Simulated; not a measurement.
# Zr2Au4Cu2, PBEsol: a self-consistent calculation at fixed positions

Program: an electronic-structure code (development build), plane waves with its own PAW datasets. The cell is a known structure type with other elements put in, then strained and with its atoms displaced. It was generated, and needn't be a real material.

## Input

Lengths are in Å, energies in eV and positions fractional. Keys for the starting density, mixing and convergence are left out.

```yaml
crystal:
  lattice:
    - [3.649525, 0.003216, -0.012758]
    - [0.003216, 3.603379, 0.001645]
    - [-0.032369, 0.004173, 9.238377]
  atoms:
    - { symbol: Zr, position: [0.236135, 0.245546, 0.245793] }
    - { symbol: Zr, position: [0.751559, 0.734324, 0.763083] }
    - { symbol: Au, position: [0.737638, 0.239297, 0.00289] }
    - { symbol: Au, position: [0.257066, 0.750276, 0.994802] }
    - { symbol: Au, position: [0.773459, 0.735261, 0.338832] }
    - { symbol: Au, position: [0.235605, 0.242689, 0.666024] }
    - { symbol: Cu, position: [0.729939, 0.236013, 0.501015] }
    - { symbol: Cu, position: [0.253478, 0.754802, 0.498657] }
kpoints:
  mp_grid: { grid: [5, 5, 2], shift: [0.5, 0.0, 0.0] }
magnetization:
  spin_polarized: false
scf:
  occupations: { method: fermi_dirac, width: 0.0615 }
  lower_state_search: "off"
hamiltonian:
  pseudopotentials: { kind: paw }
  xc: pbesol
basis:
  ecutwfc: 420
```

## Result

- Free energy: -73462.2044 eV per cell, -9182.7756 eV per atom (its zero depends on the PAW datasets)
- Energy extrapolated to zero smearing: -73462.1618 eV per cell
- Valence electrons: 138
- k-points at the start of the run: 26
- Spin: not polarised

Electrons near each atom are the smooth valence density's integral over a sphere (radii in Å: Zr 1.40, Au 1.40, Cu 1.40). The spheres may overlap, only waves up to 11 Å⁻¹ are summed, and the values aren't ionic charges.

| Atom | Electrons |
|---|---|
| Zr 1 | 10.22 |
| Zr 2 | 10.25 |
| Au 3 | 18.25 |
| Au 4 | 18.25 |
| Au 5 | 18.49 |
| Au 6 | 18.43 |
| Cu 7 | 19.47 |
| Cu 8 | 19.50 |

Long-wave Fourier components of the smooth valence density, as its integral over the cell times exp(-iG·r), in electrons:

| h k l | d, Å | Re | Im |
|---|---|---|---|
| 0 0 1 | 9.238 | -18.3 | 0.47 |
| 0 0 2 | 4.619 | 32.7 | 1.91 |
| 1 0 0 | 3.650 | -0.04 | -0.22 |
| 0 1 0 | 3.603 | 1.64 | 0.01 |
| 1 0 -1 | 3.402 | -9.85 | 1.34 |
| 1 0 1 | 3.386 | 8.09 | -0.95 |
| 0 1 1 | 3.358 | 7.53 | 0.70 |
| 0 1 -1 | 3.356 | -8.81 | -0.63 |
| 0 0 3 | 3.079 | 16.3 | -0.49 |
| 1 0 -2 | 2.873 | 14.0 | -0.04 |
| 1 0 2 | 2.854 | -24.4 | 1.17 |
| 0 1 2 | 2.842 | -19.2 | -0.73 |
| 0 1 -2 | 2.840 | 25.3 | 2.25 |
| 1 1 0 | 2.566 | 17.0 | 1.35 |

This state isn't known to be the ground state.
